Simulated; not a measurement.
# TmO6Sr2P, LDA +U: a self-consistent calculation at fixed positions

Program: an electronic-structure code (development build), plane waves with its own PAW datasets. The cell is a known structure type with other elements put in, then strained and with its atoms displaced. It was generated, and needn't be a real material.

## Input

Lengths are in Å, energies in eV and positions fractional. Keys for the starting density, mixing and convergence are left out.

```yaml
crystal:
  lattice:
    - [0.083141, 4.060647, 4.358308]
    - [4.235778, 0.064911, 4.376538]
    - [4.233957, 4.077056, 0.066732]
  atoms:
    - { symbol: Tm, position: [0.494947, 0.502252, 0.505022], spin: 0.24 }
    - { symbol: O, position: [0.746048, 0.255306, 0.25829] }
    - { symbol: O, position: [0.253946, 0.74923, 0.253035] }
    - { symbol: O, position: [0.256251, 0.757385, 0.732418] }
    - { symbol: O, position: [0.75806, 0.258677, 0.742452] }
    - { symbol: O, position: [0.266752, 0.241473, 0.756423] }
    - { symbol: O, position: [0.734446, 0.749051, 0.255265] }
    - { symbol: Sr, position: [0.266482, 0.24579, 0.251672] }
    - { symbol: Sr, position: [0.748615, 0.742983, 0.768347] }
    - { symbol: P, position: [0.002635, 0.998279, 0.00393] }
kpoints:
  mp_grid: { grid: [4, 4, 4], shift: [0.5, 0.5, 0.0] }
magnetization:
  spin_polarized: true
  magnetic_field: -3.73
scf:
  occupations: { method: fermi_dirac }
hamiltonian:
  pseudopotentials: { kind: paw }
  xc: lda
  hubbard:
    projectors: all-electron-ortho-atomic
    sites: [{ species: Tm, l: f, u: 5.41, j: 0.72 }]
basis:
  ecutwfc: 420
```

## Result

- Free energy: -23633.8921 eV per cell, -2363.3892 eV per atom (its zero depends on the PAW datasets)
- Energy extrapolated to zero smearing: -23633.8781 eV per cell
- Valence electrons: 84
- k-points at the start of the run: 32
- Spin: collinear
- Total spin moment of the cell: about -2.0 μB

Electrons near each atom are the smooth valence density's integral over a sphere (radii in Å: Tm 1.40, O 0.95, Sr 1.40, P 1.39). The spheres may overlap, only waves up to 11 Å⁻¹ are summed, and the values aren't ionic charges. The spin moments are the program's own, from other spheres that don't overlap.

| Atom | Electrons | Spin moment, μB |
|---|---|---|
| Tm 1 | 21.72 | -1.91 |
| O 2 | 5.56 | 0.00 |
| O 3 | 5.61 | -0.02 |
| O 4 | 5.58 | 0.00 |
| O 5 | 5.59 | -0.02 |
| O 6 | 5.55 | 0.01 |
| O 7 | 5.54 | 0.01 |
| Sr 8 | 7.93 | 0.00 |
| Sr 9 | 7.94 | 0.00 |
| P 10 | 4.23 | -0.01 |

Eigenvalues of the Hubbard occupation matrices (spin up; spin down):

- Tm 1 4f: 0.04 0.04 0.98 0.99 1.00 1.00 1.00; 0.99 0.99 0.99 1.00 1.00 1.00 1.00

Long-wave Fourier components of the smooth valence density, as its integral over the cell times exp(-iG·r), in electrons:

| h k l | d, Å | Re | Im |
|---|---|---|---|
| 1 1 1 | 4.912 | -17.3 | 0.18 |
| 0 0 1 | 4.812 | -16.7 | 0.46 |
| 0 1 0 | 4.809 | -16.3 | 0.30 |
| 1 0 0 | 4.784 | -18.3 | -0.60 |
| 1 1 0 | 4.333 | 18.8 | -0.98 |
| 0 1 1 | 4.192 | 18.8 | -0.59 |
| 1 0 1 | 4.036 | 18.6 | 1.33 |
| 1 2 1 | 3.043 | 17.5 | -1.15 |
| 1 0 -1 | 2.984 | 17.1 | 0.72 |
| 2 1 1 | 2.970 | 17.2 | -0.22 |
| 0 1 -1 | 2.937 | 16.9 | 0.36 |
| 1 1 2 | 2.936 | 16.8 | -2.24 |
| 1 -1 0 | 2.879 | 16.5 | -0.52 |
| 2 2 1 | 2.615 | -12.2 | -0.06 |

This state isn't known to be the ground state. An open f shell has many self-consistent states, and a run often ends in a higher one.
